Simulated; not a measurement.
# Nd3TbC4N4, PBE: a self-consistent calculation at fixed positions

Program: an electronic-structure code (development build), plane waves with its own PAW datasets. The cell is a crystal's, with a point defect. It was generated, and needn't be a real material.

## Input

Lengths are in Å, energies in eV and positions fractional. Keys for the starting density, mixing and convergence are left out.

```yaml
crystal:
  lattice:
    - [7.961432, 0.178585, -0.004253]
    - [0.239118, 10.073143, -0.079152]
    - [-0.002433, -0.033819, 4.641873]
  atoms:
    - { symbol: Nd, position: [0.453686, 0.363935, 0.24519] }
    - { symbol: Tb, position: [0.528094, 0.625848, 0.750958] }
    - { symbol: Nd, position: [0.986316, 0.140527, 0.783658] }
    - { symbol: Nd, position: [0.026395, 0.872385, 0.21332] }
    - { symbol: C, position: [0.277097, 0.177075, 0.255479] }
    - { symbol: C, position: [0.742571, 0.822562, 0.716738] }
    - { symbol: C, position: [0.77511, 0.307566, 0.746676] }
    - { symbol: C, position: [0.22984, 0.684893, 0.251297] }
    - { symbol: "N", position: [0.123693, 0.080354, 0.232699] }
    - { symbol: "N", position: [0.867941, 0.883544, 0.751623] }
    - { symbol: "N", position: [0.641774, 0.392662, 0.717333] }
    - { symbol: "N", position: [0.354216, 0.599859, 0.238596] }
kpoints:
  mp_grid: { grid: [3, 2, 4], shift: [0.5, 0.0, 0.5] }
magnetization:
  spin_polarized: false
scf:
  occupations: { method: fermi_dirac }
  lower_state_search: "off"
hamiltonian:
  pseudopotentials: { kind: paw }
  xc: pbe
basis:
  ecutwfc: 420
```

## Result

- Free energy: -34464.8282 eV per cell, -2872.0690 eV per atom (its zero depends on the PAW datasets)
- Energy extrapolated to zero smearing: -34463.5626 eV per cell
- Valence electrons: 97
- k-points at the start of the run: 12
- Spin: not polarised

Electrons near each atom are the smooth valence density's integral over a sphere (radii in Å: Nd 1.40, Tb 1.40, C 1.06, N 1.02). The spheres may overlap, only waves up to 11 Å⁻¹ are summed, and the values aren't ionic charges.

| Atom | Electrons |
|---|---|
| Nd 1 | 11.54 |
| Tb 2 | 16.82 |
| Nd 3 | 11.57 |
| Nd 4 | 11.64 |
| C 5 | 3.49 |
| C 6 | 4.36 |
| C 7 | 4.02 |
| C 8 | 4.18 |
| N 9 | 4.82 |
| N 10 | 5.31 |
| N 11 | 5.03 |
| N 12 | 5.16 |

Long-wave Fourier components of the smooth valence density, as its integral over the cell times exp(-iG·r), in electrons:

| h k l | d, Å | Re | Im |
|---|---|---|---|
| 0 1 0 | 10.064 | -3.25 | 2.85 |
| 1 0 0 | 7.955 | -3.56 | -1.46 |
| 1 1 0 | 6.386 | 41.0 | -3.76 |
| 1 -1 0 | 6.105 | 43.8 | 2.38 |
| 0 2 0 | 5.032 | -7.54 | -4.71 |
| 0 0 1 | 4.641 | 3.69 | 4.90 |
| 1 2 0 | 4.344 | -14.1 | 4.52 |
| 0 1 -1 | 4.239 | 6.33 | 4.89 |
| 0 1 1 | 4.191 | -0.30 | -5.00 |
| 1 -2 0 | 4.167 | 12.8 | -7.46 |
| 1 0 -1 | 4.010 | 35.3 | 3.08 |
| 1 0 1 | 4.008 | -26.8 | -7.00 |
| 2 0 0 | 3.978 | 24.1 | -0.55 |
| 1 1 -1 | 3.772 | -21.5 | -2.74 |

This state isn't known to be the ground state.
